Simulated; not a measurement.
# Ta8Co4, a composed functional: a self-consistent calculation at fixed positions

Program: an electronic-structure code (development build), plane waves with its own PAW datasets. The cell is a crystal's, with a point defect. It was generated, and needn't be a real material.

## Input

Lengths are in Å, energies in eV and positions fractional. Keys for the starting density, mixing and convergence are left out.

```yaml
crystal:
  lattice:
    - [5.104246, 0.011296, 0.00028]
    - [-2.542341, 4.468044, -0.023067]
    - [0.000559, -0.052836, 10.05906]
  atoms:
    - { symbol: Ta, position: [0.322759, 0.981376, 0.003387] }
    - { symbol: Ta, position: [0.664571, 0.66578, 0.002365] }
    - { symbol: Ta, position: [0.951621, 0.299267, 0.005149] }
    - { symbol: Co, position: [0.631222, 0.979292, 0.489636] }
    - { symbol: Ta, position: [0.309941, 0.30158, 0.503915] }
    - { symbol: Ta, position: [0.022817, 0.626082, 0.506867] }
    - { symbol: Ta, position: [0.009821, 0.046583, 0.252057] }
    - { symbol: Ta, position: [0.994011, 0.996759, 0.740883] }
    - { symbol: Co, position: [0.355475, 0.628507, 0.247146] }
    - { symbol: Ta, position: [0.356283, 0.694844, 0.751754] }
    - { symbol: Co, position: [0.663593, 0.32693, 0.240645] }
    - { symbol: Co, position: [0.661813, 0.330239, 0.735077] }
kpoints:
  mp_grid: { grid: [4, 4, 2], shift: [0.5, 0.0, 0.5] }
magnetization:
  spin_polarized: false
scf:
  occupations: { method: fermi_dirac }
  lower_state_search: "off"
hamiltonian:
  pseudopotentials: { kind: paw }
  xc: { exchange: r2scan, correlation: pbe }
basis:
  ecutwfc: 500
```

## Result

- Free energy: -100051.5510 eV per cell, -8337.6292 eV per atom (its zero depends on the PAW datasets)
- Energy extrapolated to zero smearing: -100051.2875 eV per cell
- Valence electrons: 172
- k-points at the start of the run: 16
- Spin: not polarised

Electrons near each atom are the smooth valence density's integral over a sphere (radii in Å: Ta 1.40, Co 1.39). The spheres may overlap, only waves up to 11 Å⁻¹ are summed, and the values aren't ionic charges.

| Atom | Electrons |
|---|---|
| Ta 1 | 11.08 |
| Ta 2 | 11.07 |
| Ta 3 | 11.10 |
| Co 4 | 16.37 |
| Ta 5 | 11.03 |
| Ta 6 | 10.97 |
| Ta 7 | 10.91 |
| Ta 8 | 10.99 |
| Co 9 | 16.36 |
| Ta 10 | 11.01 |
| Co 11 | 16.36 |
| Co 12 | 16.39 |

Long-wave Fourier components of the smooth valence density, as its integral over the cell times exp(-iG·r), in electrons:

| h k l | d, Å | Re | Im |
|---|---|---|---|
| 0 0 1 | 10.059 | -5.31 | -5.50 |
| 0 0 2 | 5.029 | -10.1 | -6.59 |
| 0 1 0 | 4.473 | -2.20 | -9.08 |
| 1 0 0 | 4.442 | -15.8 | 9.23 |
| 1 -1 0 | 4.425 | -11.3 | 5.14 |
| 0 1 -1 | 4.103 | -3.25 | -4.57 |
| 0 1 1 | 4.072 | -5.09 | 7.02 |
| 1 0 -1 | 4.071 | 7.93 | -3.56 |
| 1 -1 1 | 4.058 | 14.9 | -6.66 |
| 1 0 1 | 4.056 | -0.47 | 4.67 |
| 1 -1 -1 | 4.043 | -4.93 | -4.05 |
| 0 1 -2 | 3.360 | 20.6 | 4.99 |
| 0 0 3 | 3.353 | -3.66 | 3.84 |
| 1 0 -2 | 3.338 | 5.89 | -1.98 |

This state isn't known to be the ground state.
